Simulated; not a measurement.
# Y4F4S4, PBE: a self-consistent calculation at fixed positions

Program: an electronic-structure code (development build), plane waves with its own PAW datasets. The cell is strained, with displaced atoms. It was generated, and needn't be a real material.

## Input

Lengths are in Å, energies in eV and positions fractional. Keys for the starting density, mixing and convergence are left out.

```yaml
crystal:
  lattice:
    - [4.235893, -0.028636, 0.076841]
    - [-2.142746, 3.564571, -0.006119]
    - [0.315782, 0.153281, 17.18046]
  atoms:
    - { symbol: "Y", position: [0.985337, 0.976544, 0.002802] }
    - { symbol: "Y", position: [0.973242, 0.989836, 0.501749] }
    - { symbol: F, position: [0.036662, 0.016044, 0.244918] }
    - { symbol: F, position: [0.005703, 0.990394, 0.747509] }
    - { symbol: "Y", position: [0.340073, 0.646689, 0.248759] }
    - { symbol: "Y", position: [0.677372, 0.348036, 0.744024] }
    - { symbol: F, position: [0.34732, 0.684159, 0.742772] }
    - { symbol: F, position: [0.679579, 0.343724, 0.248686] }
    - { symbol: S, position: [0.333796, 0.679038, 0.086454] }
    - { symbol: S, position: [0.61775, 0.320003, 0.591043] }
    - { symbol: S, position: [0.352354, 0.685971, 0.409157] }
    - { symbol: S, position: [0.68736, 0.316224, 0.908125] }
kpoints:
  mp_grid: { grid: [5, 5, 1], shift: [0.0, 0.5, 0.5] }
magnetization:
  spin_polarized: false
scf:
  occupations: { method: fermi_dirac }
  lower_state_search: "off"
hamiltonian:
  pseudopotentials: { kind: paw }
  xc: pbe
basis:
  ecutwfc: 420
```

## Result

- Free energy: -22260.3332 eV per cell, -1855.0278 eV per atom (its zero depends on the PAW datasets)
- Energy extrapolated to zero smearing: -22260.3332 eV per cell
- Valence electrons: 96
- k-points at the start of the run: 13
- Spin: not polarised

Electrons near each atom are the smooth valence density's integral over a sphere (radii in Å: Y 1.40, F 0.96, S 1.32). The spheres may overlap, only waves up to 11 Å⁻¹ are summed, and the values aren't ionic charges.

| Atom | Electrons |
|---|---|
| Y 1 | 8.70 |
| Y 2 | 8.68 |
| F 3 | 6.73 |
| F 4 | 6.72 |
| Y 5 | 8.69 |
| Y 6 | 8.70 |
| F 7 | 6.72 |
| F 8 | 6.72 |
| S 9 | 5.39 |
| S 10 | 5.39 |
| S 11 | 5.35 |
| S 12 | 5.32 |

Long-wave Fourier components of the smooth valence density, as its integral over the cell times exp(-iG·r), in electrons:

| h k l | d, Å | Re | Im |
|---|---|---|---|
| 0 0 1 | 17.170 | -0.36 | 0.11 |
| 0 0 2 | 8.585 | -17.9 | -2.60 |
| 0 0 3 | 5.723 | 1.48 | -0.14 |
| 0 0 4 | 4.292 | 42.7 | 2.72 |
| 1 -1 0 | 3.659 | 5.72 | -0.66 |
| 1 0 0 | 3.613 | 4.18 | 0.64 |
| 1 -1 1 | 3.595 | 6.07 | -1.15 |
| 1 0 1 | 3.565 | -5.96 | -0.26 |
| 1 -1 -1 | 3.562 | -8.01 | 0.36 |
| 0 1 0 | 3.550 | 5.37 | 1.46 |
| 1 0 -1 | 3.507 | 9.04 | 0.23 |
| 0 1 1 | 3.489 | 5.14 | 1.41 |
| 0 1 -1 | 3.463 | -4.69 | -0.60 |
| 0 0 5 | 3.434 | -1.39 | -0.92 |

This state isn't known to be the ground state.
